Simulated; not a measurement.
# Hg2Cu4S8, a composed functional: a self-consistent calculation at fixed positions

Program: an electronic-structure code (development build), plane waves with its own PAW datasets. The cell is a known structure type with other elements put in, at an estimated volume. It was generated, and needn't be a real material.

## Input

Lengths are in Å, energies in eV and positions fractional. Keys for the starting density, mixing and convergence are left out.

```yaml
crystal:
  lattice:
    - [0.0, 5.136188, 5.136188]
    - [5.136188, 0.0, 5.136188]
    - [5.136188, 5.136188, 0.0]
  atoms:
    - { symbol: Hg, position: [0.0, 0.0, 0.0] }
    - { symbol: Hg, position: [0.25, 0.25, 0.25] }
    - { symbol: Cu, position: [0.625, 0.625, 0.625] }
    - { symbol: Cu, position: [0.125, 0.625, 0.625] }
    - { symbol: Cu, position: [0.625, 0.625, 0.125] }
    - { symbol: Cu, position: [0.625, 0.125, 0.625] }
    - { symbol: S, position: [0.388, 0.388, 0.388] }
    - { symbol: S, position: [0.414, 0.862, 0.862] }
    - { symbol: S, position: [0.388, 0.388, 0.836] }
    - { symbol: S, position: [0.862, 0.414, 0.862] }
    - { symbol: S, position: [0.836, 0.388, 0.388] }
    - { symbol: S, position: [0.862, 0.862, 0.862] }
    - { symbol: S, position: [0.388, 0.836, 0.388] }
    - { symbol: S, position: [0.862, 0.862, 0.414] }
kpoints:
  mp_grid: { grid: [3, 3, 3], shift: [0.0, 0.0, 0.0] }
magnetization:
  spin_polarized: false
scf:
  occupations: { method: gaussian, width: 0.0625 }
  lower_state_search: "off"
hamiltonian:
  pseudopotentials: { kind: paw }
  xc: { exchange: { rpw86: 0.12, pbe: 0.88 }, correlation: pbe }
basis:
  ecutwfc: 420
```

## Result

- Free energy: -61389.7974 eV per cell, -4384.9855 eV per atom (its zero depends on the PAW datasets)
- Energy extrapolated to zero smearing: -61389.7809 eV per cell
- Valence electrons: 164
- k-points at the start of the run: 4
- Spin: not polarised

Electrons near each atom are the smooth valence density's integral over a sphere (radii in Å: Hg 1.40, Cu 1.40, S 1.32). The spheres may overlap, only waves up to 11 Å⁻¹ are summed, and the values aren't ionic charges.

| Atom | Electrons |
|---|---|
| Hg 1 | 18.77 |
| Hg 2 | 18.77 |
| Cu 3 | 18.57 |
| Cu 4 | 18.57 |
| Cu 5 | 18.57 |
| Cu 6 | 18.57 |
| S 7 | 5.27 |
| S 8 | 5.27 |
| S 9 | 5.27 |
| S 10 | 5.27 |
| S 11 | 5.27 |
| S 12 | 5.27 |
| S 13 | 5.27 |
| S 14 | 5.27 |

Long-wave Fourier components of the smooth valence density, as its integral over the cell times exp(-iG·r), in electrons:

| h k l | d, Å | Re | Im |
|---|---|---|---|
| 0 0 1 | 5.931 | -10.7 | 10.7 |
| 0 1 0 | 5.931 | -10.7 | 10.7 |
| 1 0 0 | 5.931 | -10.7 | 10.7 |
| 1 1 1 | 5.931 | -10.7 | -10.7 |
| 0 1 -1 | 3.632 | 29.1 | 0.00 |
| 1 0 -1 | 3.632 | 29.1 | 0.00 |
| 1 1 2 | 3.632 | 29.1 | 0.00 |
| 1 2 1 | 3.632 | 29.1 | 0.00 |
| 1 -1 0 | 3.632 | 29.1 | 0.00 |
| 2 1 1 | 3.632 | 29.1 | 0.00 |
| 0 1 2 | 3.097 | 32.9 | 32.9 |
| 0 2 1 | 3.097 | 32.9 | 32.9 |
| 1 0 2 | 3.097 | 32.9 | 32.9 |
| 1 1 -1 | 3.097 | 32.9 | -32.9 |

This state isn't known to be the ground state.
